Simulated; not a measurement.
# O4Cr2H2, r2SCAN: a self-consistent calculation at fixed positions

Program: an electronic-structure code (development build), plane waves with its own PAW datasets. The cell is a crystal's, with a point defect. It was generated, and needn't be a real material.

## Input

Lengths are in Å, energies in eV and positions fractional. Keys for the starting density, mixing and convergence are left out.

```yaml
crystal:
  lattice:
    - [4.552759, -0.007554, 0.088098]
    - [-0.006715, 4.248778, 0.078985]
    - [0.053567, 0.054024, 2.914476]
  atoms:
    - { symbol: O, position: [0.005966, 0.229716, 0.99478] }
    - { symbol: Cr, position: [0.493212, 0.771242, 0.460573] }
    - { symbol: O, position: [0.312313, 0.461312, 0.989124] }
    - { symbol: Cr, position: [0.825173, 0.519762, 0.502356] }
    - { symbol: O, position: [0.606499, 0.994854, 0.014699] }
    - { symbol: O, position: [0.122495, 0.000936, 0.518202] }
    - { symbol: H, position: [0.50583, 0.200428, 0.995198] }
    - { symbol: H, position: [0.018186, 0.800297, 0.467195] }
kpoints:
  mp_grid: { grid: [4, 4, 6], shift: [0.0, 0.5, 0.5] }
magnetization:
  spin_polarized: false
scf:
  occupations: { method: fermi_dirac }
  lower_state_search: "off"
hamiltonian:
  pseudopotentials: { kind: paw }
  xc: r2scan
basis:
  ecutwfc: 500
```

## Result

- Free energy: -9057.9374 eV per cell, -1132.2422 eV per atom (its zero depends on the PAW datasets)
- Energy extrapolated to zero smearing: -9057.8529 eV per cell
- Valence electrons: 54
- k-points at the start of the run: 48
- Spin: not polarised

Electrons near each atom are the smooth valence density's integral over a sphere (radii in Å: O 0.95, Cr 1.40, H 0.66). The spheres may overlap, only waves up to 11 Å⁻¹ are summed, and the values aren't ionic charges.

| Atom | Electrons |
|---|---|
| O 1 | 5.56 |
| Cr 2 | 15.69 |
| O 3 | 5.65 |
| Cr 4 | 14.49 |
| O 5 | 6.09 |
| O 6 | 5.84 |
| H 7 | 1.08 |
| H 8 | 1.17 |

Long-wave Fourier components of the smooth valence density, as the integral over the cell of the density times exp(-iG·r), in electrons:

| h k l | d, Å | Re | Im |
|---|---|---|---|
| 1 0 0 | 4.550 | -3.39 | 4.27 |
| 0 1 0 | 4.247 | -3.25 | 6.40 |
| 1 -1 0 | 3.111 | -1.65 | 7.00 |
| 1 1 0 | 3.098 | -5.47 | -16.9 |
| 0 0 1 | 2.911 | -9.67 | -1.72 |
| 1 0 1 | 2.496 | 0.37 | -3.05 |
| 0 1 1 | 2.444 | 6.24 | -14.7 |
| 1 0 -1 | 2.411 | -0.74 | -7.98 |
| 0 1 -1 | 2.361 | 1.70 | -13.2 |
| 2 0 0 | 2.275 | 5.74 | 1.92 |
| 1 1 1 | 2.180 | -1.03 | 18.3 |
| 1 -1 -1 | 2.127 | -1.14 | 9.25 |
| 1 -1 1 | 2.124 | 2.68 | 10.9 |
| 0 2 0 | 2.123 | 5.88 | 1.00 |

This state isn't known to be the ground state. Spin polarisation was switched off, and a magnetic state may lie much lower.
